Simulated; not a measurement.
# Ag2As2Sm2, PBE +U: a self-consistent calculation at fixed positions

Program: an electronic-structure code (development build), plane waves with its own PAW datasets. The cell is a known structure type with other elements put in, at an estimated volume. It was generated, and needn't be a real material.

## Input

Lengths are in Å, energies in eV and positions fractional. Keys for the starting density, mixing and convergence are left out.

```yaml
crystal:
  lattice:
    - [2.29767588, 3.97968893, 0.0]
    - [-2.29767588, 3.97968893, 0.0]
    - [0.0, 0.0, 8.23342067]
  atoms:
    - { symbol: Ag, position: [0.0, 0.0, 0.0] }
    - { symbol: Ag, position: [0.0, 0.0, 0.5] }
    - { symbol: As, position: [0.3333, 0.3334, 0.75] }
    - { symbol: As, position: [0.6666, 0.6667, 0.25] }
    - { symbol: Sm, position: [0.3333, 0.3334, 0.25] }
    - { symbol: Sm, position: [0.6666, 0.6667, 0.75] }
kpoints:
  mp_grid: { grid: [5, 5, 3], shift: [0.0, 0.0, 0.5] }
magnetization:
  spin_polarized: true
scf:
  occupations: { method: gaussian, width: 0.0944 }
hamiltonian:
  pseudopotentials: { kind: paw }
  xc: pbe
  hubbard:
    projectors: all-electron-ortho-atomic
    sites: [{ species: Sm, l: f, u: 7.1, j: 0.86 }]
basis:
  ecutwfc: 420
```

## Result

- Free energy: -41381.8760 eV per cell, -6896.9793 eV per atom (its zero depends on the PAW datasets)
- Energy extrapolated to zero smearing: -41381.8684 eV per cell
- Valence electrons: 100
- k-points at the start of the run: 38 (the crystal's symmetry wasn't imposed)
- Spin: collinear
- Total spin moment of the cell: about 0.0 μB

Electrons near each atom are the smooth valence density's integral over a sphere (radii in Å: Ag 1.40, As 1.40, Sm 1.40). The spheres may overlap, only waves up to 11 Å⁻¹ are summed, and the values aren't ionic charges. The spin moments are the program's own, from other spheres that don't overlap.

| Atom | Electrons | Spin moment, μB |
|---|---|---|
| Ag 1 | 17.93 | 0.00 |
| Ag 2 | 17.93 | 0.00 |
| As 3 | 14.21 | 0.01 |
| As 4 | 14.21 | -0.01 |
| Sm 5 | 13.81 | 5.23 |
| Sm 6 | 13.81 | -5.23 |

Long-wave Fourier components of the smooth valence density, as its integral over the cell times exp(-iG·r), in electrons:

| h k l | d, Å | Re | Im |
|---|---|---|---|
| 0 0 2 | 4.117 | -16.1 | 0.00 |
| 0 1 0 | 3.980 | 7.19 | 0.01 |
| 1 0 0 | 3.980 | 7.19 | -0.01 |
| 1 1 0 | 3.980 | 7.21 | 0.00 |
| 0 1 1 | 3.583 | 2.09 | 0.00 |
| 0 1 -1 | 3.583 | -2.09 | 0.00 |
| 1 0 1 | 3.583 | 2.09 | 0.00 |
| 1 0 -1 | 3.583 | -2.09 | 0.00 |
| 1 1 1 | 3.583 | -2.09 | 0.00 |
| 1 1 -1 | 3.583 | 2.09 | 0.00 |
| 0 1 2 | 2.861 | 42.4 | 0.00 |
| 0 1 -2 | 2.861 | 42.4 | 0.00 |
| 1 0 2 | 2.861 | 42.4 | 0.00 |
| 1 0 -2 | 2.861 | 42.4 | 0.00 |

A later search on this cell and these settings reached a lower state, so the state above isn't the ground state. An open f shell has many self-consistent states, and a run often ends in a higher one.
